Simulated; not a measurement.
# CoFePt6, a composed functional: a self-consistent calculation at fixed positions

Program: an electronic-structure code (development build), plane waves with its own PAW datasets. The cell is a crystal's, with a point defect. It was generated, and needn't be a real material.

## Input

Lengths are in Å, energies in eV and positions fractional. Keys for the starting density, mixing and convergence are left out.

```yaml
crystal:
  lattice:
    - [7.835482, 0.006721, -0.011011]
    - [0.003361, 3.921918, -0.000475]
    - [-0.005505, -0.000475, 3.912367]
  atoms:
    - { symbol: Co, position: [0.980564, 0.028177, 0.02054] }
    - { symbol: Fe, position: [0.498785, 0.05112, 0.071443] }
    - { symbol: Pt, position: [0.96305, 0.513471, 0.532727] }
    - { symbol: Pt, position: [0.483718, 0.494562, 0.491574] }
    - { symbol: Pt, position: [0.227115, 0.936048, 0.502861] }
    - { symbol: Pt, position: [0.742374, 0.996522, 0.523906] }
    - { symbol: Pt, position: [0.257067, 0.413062, 0.944165] }
    - { symbol: Pt, position: [0.743893, 0.506366, 0.025981] }
kpoints:
  mp_grid: { grid: [3, 5, 5], shift: [0.0, 0.0, 0.5] }
magnetization:
  spin_polarized: false
scf:
  occupations: { method: gaussian, width: 0.02 }
  lower_state_search: "off"
hamiltonian:
  pseudopotentials: { kind: paw }
  xc:
    exchange: { pbe: { weight: 1.0, kappa: 0.489, mu: 0.2209 } }
    correlation: { pbe: { weight: 1.0, beta: 0.069 } }
basis:
  ecutwfc: 420
```

## Result

- Free energy: -84636.8220 eV per cell, -10579.6027 eV per atom (its zero depends on the PAW datasets)
- Energy extrapolated to zero smearing: -84636.8200 eV per cell
- Valence electrons: 141
- k-points at the start of the run: 38
- Spin: not polarised

Electrons near each atom are the smooth valence density's integral over a sphere (radii in Å: Co 1.39, Fe 1.40, Pt 1.40). The spheres may overlap, only waves up to 11 Å⁻¹ are summed, and the values aren't ionic charges.

| Atom | Electrons |
|---|---|
| Co 1 | 16.57 |
| Fe 2 | 15.81 |
| Pt 3 | 17.12 |
| Pt 4 | 17.10 |
| Pt 5 | 17.00 |
| Pt 6 | 17.11 |
| Pt 7 | 17.10 |
| Pt 8 | 17.13 |

Long-wave Fourier components of the smooth valence density, as its integral over the cell times exp(-iG·r), in electrons:

| h k l | d, Å | Re | Im |
|---|---|---|---|
| 1 0 0 | 7.835 | 0.78 | 4.11 |
| 0 1 0 | 3.922 | 0.71 | -6.81 |
| 2 0 0 | 3.918 | -0.75 | 7.35 |
| 0 0 1 | 3.912 | -1.27 | -0.86 |
| 1 1 0 | 3.510 | 1.34 | 3.19 |
| 1 -1 0 | 3.505 | 6.14 | -4.68 |
| 1 0 -1 | 3.504 | -3.62 | -5.92 |
| 1 0 1 | 3.496 | 4.62 | 7.22 |
| 2 1 0 | 2.774 | 4.69 | -11.3 |
| 2 0 -1 | 2.772 | 3.69 | 8.90 |
| 0 1 -1 | 2.770 | 4.02 | -7.15 |
| 0 1 1 | 2.769 | 3.59 | -21.5 |
| 2 -1 0 | 2.769 | 0.89 | -2.74 |
| 2 0 1 | 2.764 | 2.51 | -7.90 |

This state isn't known to be the ground state.
